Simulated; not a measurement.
# CsBr, PBE: a self-consistent calculation at fixed positions

Program: an electronic-structure code (development build), plane waves with its own PAW datasets. The cell is strained, with displaced atoms. It was generated, and needn't be a real material.

## Input

Lengths are in Å, energies in eV and positions fractional. Keys for the starting density, mixing and convergence are left out.

```yaml
crystal:
  lattice:
    - [4.213475, -0.009311, 0.000871]
    - [-0.009311, 4.215096, 0.001087]
    - [0.000871, 0.001087, 4.195894]
  atoms:
    - { symbol: Cs, position: [0.954444, 0.983742, 0.099589] }
    - { symbol: Br, position: [0.448374, 0.525612, 0.477246] }
kpoints:
  mp_grid: { grid: [4, 4, 4], shift: [0.5, 0.5, 0.0] }
magnetization:
  spin_polarized: false
scf:
  occupations: { method: fermi_dirac }
  lower_state_search: "off"
hamiltonian:
  pseudopotentials: { kind: paw }
  xc: pbe
basis:
  ecutwfc: 420
```

## Result

- Free energy: -8457.2321 eV per cell, -4228.6160 eV per atom (its zero depends on the PAW datasets)
- Energy extrapolated to zero smearing: -8457.2321 eV per cell
- Valence electrons: 16
- k-points at the start of the run: 32
- Spin: not polarised

Electrons near each atom are the smooth valence density's integral over a sphere (radii in Å: Cs 1.40, Br 1.40). The spheres may overlap, only waves up to 11 Å⁻¹ are summed, and the values aren't ionic charges.

| Atom | Electrons |
|---|---|
| Cs 1 | 6.71 |
| Br 2 | 6.13 |

Long-wave Fourier components of the smooth valence density, as its integral over the cell times exp(-iG·r), in electrons:

| h k l | d, Å | Re | Im |
|---|---|---|---|
| 0 1 0 | 4.215 | 0.36 | 1.25 |
| 1 0 0 | 4.213 | 0.36 | -0.08 |
| 0 0 1 | 4.196 | -0.55 | -3.55 |
| 1 -1 0 | 2.986 | 5.46 | 1.89 |
| 0 1 1 | 2.974 | 5.41 | -1.52 |
| 1 0 1 | 2.974 | 5.32 | 0.32 |
| 1 1 0 | 2.973 | 5.53 | 1.57 |
| 0 1 -1 | 2.973 | 4.92 | 1.09 |
| 1 0 -1 | 2.973 | 4.61 | 2.83 |
| 1 -1 -1 | 2.433 | -0.40 | 0.69 |
| 1 -1 1 | 2.433 | 0.22 | -1.74 |
| 1 1 1 | 2.427 | 0.07 | -0.91 |
| 1 1 -1 | 2.425 | -0.76 | 1.43 |
| 0 2 0 | 2.107 | 1.76 | -0.14 |

This state isn't known to be the ground state.
